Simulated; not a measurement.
# CB2TbNi, r2SCAN: a self-consistent calculation at fixed positions

Program: an electronic-structure code (development build), plane waves with its own PAW datasets. The cell is a crystal's, with a point defect. It was generated, and needn't be a real material.

## Input

Lengths are in Å, energies in eV and positions fractional. Keys for the starting density, mixing and convergence are left out.

```yaml
crystal:
  lattice:
    - [-0.029218, 3.546128, -0.032378]
    - [3.463629, -0.029218, -0.021764]
    - [1.749255, 1.806135, -5.276803]
  atoms:
    - { symbol: C, position: [0.999667, 0.994696, 0.002119] }
    - { symbol: B, position: [0.14021, 0.148218, 0.715598] }
    - { symbol: B, position: [0.854763, 0.858317, 0.286802] }
    - { symbol: Tb, position: [0.493804, 0.498948, 0.003082] }
    - { symbol: Ni, position: [0.256839, 0.747734, 0.497268] }
kpoints:
  mp_grid: { grid: [5, 6, 4], shift: [0.0, 0.0, 0.0] }
magnetization:
  spin_polarized: false
scf:
  occupations: { method: methfessel_paxton, width: 0.2708 }
hamiltonian:
  pseudopotentials: { kind: paw }
  xc: r2scan
basis:
  ecutwfc: 500
```

## Result

- Free energy: -16361.8345 eV per cell, -3272.3669 eV per atom (its zero depends on the PAW datasets)
- Energy extrapolated to zero smearing: -16361.8472 eV per cell
- Valence electrons: 47
- k-points at the start of the run: 62
- Spin: not polarised

Electrons near each atom are the smooth valence density's integral over a sphere (radii in Å: C 1.06, B 1.15, Tb 1.40, Ni 1.38). The spheres may overlap, only waves up to 11 Å⁻¹ are summed, and the values aren't ionic charges.

| Atom | Electrons |
|---|---|
| C 1 | 4.30 |
| B 2 | 3.09 |
| B 3 | 3.10 |
| Tb 4 | 16.92 |
| Ni 5 | 17.91 |

Long-wave Fourier components of the smooth valence density, as its integral over the cell times exp(-iG·r), in electrons:

| h k l | d, Å | Re | Im |
|---|---|---|---|
| 0 0 1 | 5.249 | 1.68 | -0.64 |
| 1 0 1 | 3.378 | -7.49 | 14.1 |
| 1 0 0 | 3.340 | -8.43 | -14.7 |
| 0 1 1 | 3.301 | -7.32 | -14.0 |
| 0 1 0 | 3.276 | -8.02 | 14.1 |
| 0 0 2 | 2.624 | 23.4 | -0.02 |
| 1 0 2 | 2.514 | -9.80 | -12.3 |
| 1 -1 0 | 2.498 | 1.42 | 1.05 |
| 0 1 2 | 2.477 | -10.1 | 12.5 |
| 1 0 -1 | 2.468 | -8.73 | 11.5 |
| 1 1 1 | 2.457 | 1.22 | 0.41 |
| 0 1 -1 | 2.446 | -9.43 | -12.2 |
| 1 -1 1 | 2.259 | 21.7 | -0.46 |
| 1 -1 -1 | 2.253 | 21.6 | -0.45 |

A later search on this cell and these settings reached a state 2.4 meV per atom lower, so the state above isn't the ground state.
